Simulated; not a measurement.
# O2NiNa, PBE0: a self-consistent calculation at fixed positions

Program: an electronic-structure code (development build), plane waves with its own PAW datasets. The cell is strained, with displaced atoms. It was generated, and needn't be a real material.

## Input

Lengths are in Å, energies in eV and positions fractional. Keys for the starting density, mixing and convergence are left out.

```yaml
crystal:
  lattice:
    - [0.003019, 2.778121, 0.008784]
    - [2.607568, -1.386247, 0.002831]
    - [-0.705178, 1.372233, -5.164087]
  atoms:
    - { symbol: O, position: [0.263959, 0.78058, 0.201397] }
    - { symbol: O, position: [0.664056, 0.262549, 0.802723] }
    - { symbol: Ni, position: [0.065083, 0.05519, 0.978681], spin: 2.0 }
    - { symbol: Na, position: [0.45253, 0.453883, 0.530398] }
kpoints:
  mp_grid: { grid: [7, 7, 4], shift: [0, 0, 0] }
magnetization:
  spin_polarized: true
scf:
  occupations: { method: fermi_dirac }
hamiltonian:
  pseudopotentials: { kind: paw }
  xc: pbe0
basis:
  ecutwfc: 420
```

## Result

- Free energy: -8457.9763 eV per cell, -2114.4941 eV per atom (its zero depends on the PAW datasets)
- Energy extrapolated to zero smearing: -8457.9763 eV per cell
- Valence electrons: 39
- k-points at the start of the run: 99
- Spin: collinear
- Total spin moment of the cell: about 1.0 μB

Electrons near each atom are the smooth valence density's integral over a sphere (radii in Å: O 0.95, Ni 1.38, Na 1.40). The spheres may overlap, only waves up to 11 Å⁻¹ are summed, and the values aren't ionic charges. The spin moments are the program's own, from other spheres that don't overlap.

| Atom | Electrons | Spin moment, μB |
|---|---|---|
| O 1 | 5.68 | 0.10 |
| O 2 | 5.96 | 0.05 |
| Ni 3 | 18.93 | 0.77 |
| Na 4 | 8.83 | 0.00 |

Long-wave Fourier components of the smooth valence density, as its integral over the cell times exp(-iG·r), in electrons:

| h k l | d, Å | Re | Im |
|---|---|---|---|
| 0 0 1 | 5.166 | 11.6 | 3.54 |
| 0 1 0 | 2.584 | 6.13 | -6.10 |
| 0 0 2 | 2.583 | 11.2 | 1.14 |
| 0 1 -1 | 2.451 | 8.91 | -1.88 |
| 1 0 0 | 2.421 | 2.87 | -6.97 |
| 1 -1 1 | 2.413 | 5.55 | 1.76 |
| 1 -1 0 | 2.349 | 11.0 | -3.24 |
| 1 0 1 | 2.345 | 9.97 | -4.14 |
| 0 1 1 | 2.193 | 23.1 | -2.76 |
| 1 0 -1 | 2.066 | 19.1 | -1.71 |
| 1 -1 2 | 2.053 | 21.0 | 2.14 |
| 0 1 -2 | 1.968 | 0.56 | -8.80 |
| 1 -1 -1 | 1.940 | 1.94 | -4.12 |
| 1 0 2 | 1.932 | 3.12 | -1.42 |

This state isn't known to be the ground state.
